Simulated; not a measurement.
# Pd4Te8, PBE: a self-consistent calculation at fixed positions

Program: an electronic-structure code (development build), plane waves with its own PAW datasets. The cell is a slab in vacuum. It was generated, and needn't be a real material.

## Input

Lengths are in Å, energies in eV and positions fractional. Keys for the starting density, mixing and convergence are left out.

```yaml
crystal:
  lattice:
    - [5.100357, 0.0, 0.0]
    - [0.118204, -4.029015, 0.0]
    - [0.0, 0.0, 27.39970719]
  atoms:
    - { symbol: Pd, position: [0.98194, 0.267729, 0.31898269] }
    - { symbol: Pd, position: [0.026395, 0.762577, 0.44240984] }
    - { symbol: Pd, position: [0.032256, 0.334723, 0.56916583] }
    - { symbol: Pd, position: [0.002802, 0.818932, 0.68228531] }
    - { symbol: Te, position: [0.266187, 0.776251, 0.35577669] }
    - { symbol: Te, position: [0.245725, 0.314044, 0.48361148] }
    - { symbol: Te, position: [0.293925, 0.850334, 0.59756075] }
    - { symbol: Te, position: [0.242023, 0.475806, 0.7257704] }
    - { symbol: Te, position: [0.76819, 0.769571, 0.2742296] }
    - { symbol: Te, position: [0.780689, 0.320933, 0.40015756] }
    - { symbol: Te, position: [0.737161, 0.827521, 0.52069409] }
    - { symbol: Te, position: [0.760487, 0.345913, 0.63772581] }
kpoints:
  mp_grid: { grid: [4, 5, 1], shift: [0.5, 0.5, 0.0] }
magnetization:
  spin_polarized: false
scf:
  occupations: { method: fermi_dirac }
hamiltonian:
  pseudopotentials: { kind: paw }
  xc: pbe
basis:
  ecutwfc: 420
```

## Result

- Free energy: -83729.7353 eV per cell, -6977.4779 eV per atom (its zero depends on the PAW datasets)
- Energy extrapolated to zero smearing: -83729.6226 eV per cell
- Valence electrons: 200
- k-points at the start of the run: 10
- Spin: not polarised

Electrons near each atom are the smooth valence density's integral over a sphere (radii in Å: Pd 1.40, Te 1.40). The spheres may overlap, only waves up to 11 Å⁻¹ are summed, and the values aren't ionic charges.

| Atom | Electrons |
|---|---|
| Pd 1 | 17.55 |
| Pd 2 | 17.74 |
| Pd 3 | 17.81 |
| Pd 4 | 17.68 |
| Te 5 | 14.08 |
| Te 6 | 14.26 |
| Te 7 | 14.18 |
| Te 8 | 14.29 |
| Te 9 | 14.07 |
| Te 10 | 14.21 |
| Te 11 | 14.09 |
| Te 12 | 14.29 |

Long-wave Fourier components of the smooth valence density, as its integral over the cell times exp(-iG·r), in electrons:

| h k l | d, Å | Re | Im |
|---|---|---|---|
| 0 0 1 | 27.400 | -130 | 1.09 |
| 0 0 2 | 13.700 | 5.96 | -2.53 |
| 0 0 3 | 9.133 | 40.3 | 3.90 |
| 0 0 4 | 6.850 | -5.30 | -3.91 |
| 0 0 5 | 5.480 | -20.2 | 1.38 |
| 1 0 0 | 5.098 | 60.4 | -3.92 |
| 1 0 1 | 5.012 | -19.4 | 2.41 |
| 1 0 -1 | 5.012 | -57.8 | 5.71 |
| 1 0 2 | 4.778 | -4.33 | -1.45 |
| 1 0 -2 | 4.778 | 0.64 | -6.81 |
| 0 0 6 | 4.567 | 0.91 | 3.37 |
| 1 0 3 | 4.452 | -0.25 | -0.07 |
| 1 0 -3 | 4.452 | 36.8 | 7.06 |
| 1 0 4 | 4.090 | -0.45 | 2.58 |

This state isn't known to be the ground state.
